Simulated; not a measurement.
# V2O4Li2, PBE: a self-consistent calculation at fixed positions

Program: an electronic-structure code (development build), plane waves with its own PAW datasets. The cell is a slab in vacuum. It was generated, and needn't be a real material.

## Input

Lengths are in Å, energies in eV and positions fractional. Keys for the starting density, mixing and convergence are left out.

```yaml
crystal:
  lattice:
    - [2.785085, 0.0, 0.0]
    - [-1.579012, -2.49612, 0.0]
    - [0.0, 0.0, 18.847401]
  atoms:
    - { symbol: V, position: [0.536264, 0.442659, 0.027043] }
    - { symbol: V, position: [0.865091, 0.159701, 0.298768] }
    - { symbol: O, position: [0.882529, 0.14325, 0.087613] }
    - { symbol: O, position: [0.187102, 0.786672, 0.358872] }
    - { symbol: O, position: [0.558703, 0.479657, 0.2349] }
    - { symbol: O, position: [0.843795, 0.144214, 0.506195] }
    - { symbol: Li, position: [0.2028, 0.804483, 0.161958] }
    - { symbol: Li, position: [0.534788, 0.46911, 0.434417] }
kpoints:
  mp_grid: { grid: [8, 7, 1], shift: [0.0, 0.5, 0.0] }
magnetization:
  spin_polarized: false
scf:
  occupations: { method: fermi_dirac }
  lower_state_search: "off"
hamiltonian:
  pseudopotentials: { kind: paw }
  xc: pbe
basis:
  ecutwfc: 420
```

## Result

- Free energy: -8505.1681 eV per cell, -1063.1460 eV per atom (its zero depends on the PAW datasets)
- Energy extrapolated to zero smearing: -8505.0503 eV per cell
- Valence electrons: 56
- k-points at the start of the run: 29
- Spin: not polarised

Electrons near each atom are the smooth valence density's integral over a sphere (radii in Å: V 1.40, O 0.95, Li 1.40). The spheres may overlap, only waves up to 11 Å⁻¹ are summed, and the values aren't ionic charges.

| Atom | Electrons |
|---|---|
| V 1 | 12.51 |
| V 2 | 13.09 |
| O 3 | 5.74 |
| O 4 | 5.74 |
| O 5 | 5.73 |
| O 6 | 5.22 |
| Li 7 | 3.24 |
| Li 8 | 3.21 |

Long-wave Fourier components of the smooth valence density, as its integral over the cell times exp(-iG·r), in electrons:

| h k l | d, Å | Re | Im |
|---|---|---|---|
| 0 0 1 | 18.847 | 3.49 | -31.4 |
| 0 0 2 | 9.424 | 3.76 | 1.36 |
| 0 0 3 | 6.282 | 13.1 | -3.40 |
| 0 0 4 | 4.712 | 12.3 | -17.6 |
| 0 0 5 | 3.769 | -7.09 | -8.10 |
| 0 0 6 | 3.141 | 5.68 | -4.10 |
| 0 0 7 | 2.692 | -1.35 | -5.81 |
| 1 -1 0 | 2.508 | 2.89 | 4.60 |
| 0 1 0 | 2.496 | -2.06 | -9.95 |
| 1 -1 1 | 2.486 | 10.5 | -4.30 |
| 1 -1 -1 | 2.486 | 4.46 | -5.38 |
| 0 1 1 | 2.474 | -10.9 | -1.87 |
| 0 1 -1 | 2.474 | -2.96 | -1.19 |
| 1 -1 2 | 2.423 | 4.56 | -5.82 |

This state isn't known to be the ground state.
